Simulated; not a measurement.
# Hg2Ag2V2O8, r2SCAN: a self-consistent calculation at fixed positions

Program: an electronic-structure code (development build), plane waves with its own PAW datasets. The cell is strained, with displaced atoms. It was generated, and needn't be a real material.

## Input

Lengths are in Å, energies in eV and positions fractional. Keys for the starting density, mixing and convergence are left out.

```yaml
crystal:
  lattice:
    - [-0.011071, 5.76076, 0.128131]
    - [5.035466, -2.890254, -0.019337]
    - [0.509169, -0.164328, -7.092684]
  atoms:
    - { symbol: Hg, position: [0.998859, 0.001054, 0.499001] }
    - { symbol: Hg, position: [0.998771, 0.993999, 0.999752] }
    - { symbol: Ag, position: [0.650881, 0.280151, 0.25272] }
    - { symbol: Ag, position: [0.347778, 0.723413, 0.7569] }
    - { symbol: V, position: [0.681871, 0.363535, 0.755376] }
    - { symbol: V, position: [0.317011, 0.620631, 0.243482] }
    - { symbol: O, position: [0.343124, 0.266468, 0.772001] }
    - { symbol: O, position: [0.061587, 0.702619, 0.236667] }
    - { symbol: O, position: [0.919869, 0.733149, 0.738951] }
    - { symbol: O, position: [0.189865, 0.264158, 0.271686] }
    - { symbol: O, position: [0.48597, 0.733905, 0.444093] }
    - { symbol: O, position: [0.750406, 0.243735, 0.549032] }
    - { symbol: O, position: [0.77266, 0.237248, 0.948617] }
    - { symbol: O, position: [0.535417, 0.763787, 0.049804] }
kpoints:
  mp_grid: { grid: [4, 4, 3], shift: [0.5, 0.0, 0.0] }
magnetization:
  spin_polarized: false
scf:
  occupations: { method: fermi_dirac, width: 0.0177 }
  lower_state_search: "off"
hamiltonian:
  pseudopotentials: { kind: paw }
  xc: r2scan
basis:
  ecutwfc: 500
```

## Result

- Free energy: -53244.5038 eV per cell, -3803.1788 eV per atom (its zero depends on the PAW datasets)
- Energy extrapolated to zero smearing: -53244.5038 eV per cell
- Valence electrons: 152
- k-points at the start of the run: 24
- Spin: not polarised

Electrons near each atom are the smooth valence density's integral over a sphere (radii in Å: Hg 1.40, Ag 1.40, V 1.40, O 0.95). The spheres may overlap, only waves up to 11 Å⁻¹ are summed, and the values aren't ionic charges.

| Atom | Electrons |
|---|---|
| Hg 1 | 18.51 |
| Hg 2 | 18.35 |
| Ag 3 | 17.89 |
| Ag 4 | 17.84 |
| V 5 | 13.97 |
| V 6 | 14.30 |
| O 7 | 5.65 |
| O 8 | 5.65 |
| O 9 | 5.66 |
| O 10 | 5.70 |
| O 11 | 5.69 |
| O 12 | 5.63 |
| O 13 | 5.70 |
| O 14 | 5.67 |

Long-wave Fourier components of the smooth valence density, as its integral over the cell times exp(-iG·r), in electrons:

| h k l | d, Å | Re | Im |
|---|---|---|---|
| 0 0 1 | 7.091 | 1.43 | -0.29 |
| 0 1 0 | 5.020 | 10.0 | -0.37 |
| 1 -1 0 | 4.996 | 0.85 | 2.70 |
| 1 0 0 | 4.992 | 4.36 | 2.65 |
| 1 -1 -1 | 4.227 | -5.14 | -0.29 |
| 0 1 1 | 4.224 | -8.72 | 3.93 |
| 1 0 -1 | 4.098 | 0.79 | 1.81 |
| 1 0 1 | 4.066 | -1.53 | -1.08 |
| 0 1 -1 | 3.982 | 9.40 | -0.32 |
| 1 -1 1 | 3.955 | 4.64 | 0.89 |
| 0 0 2 | 3.546 | -21.5 | 3.37 |
| 1 -1 -2 | 2.993 | 36.7 | 14.1 |
| 0 1 2 | 2.986 | 47.2 | 0.38 |
| 1 0 -2 | 2.902 | 29.5 | 16.7 |

This state isn't known to be the ground state.
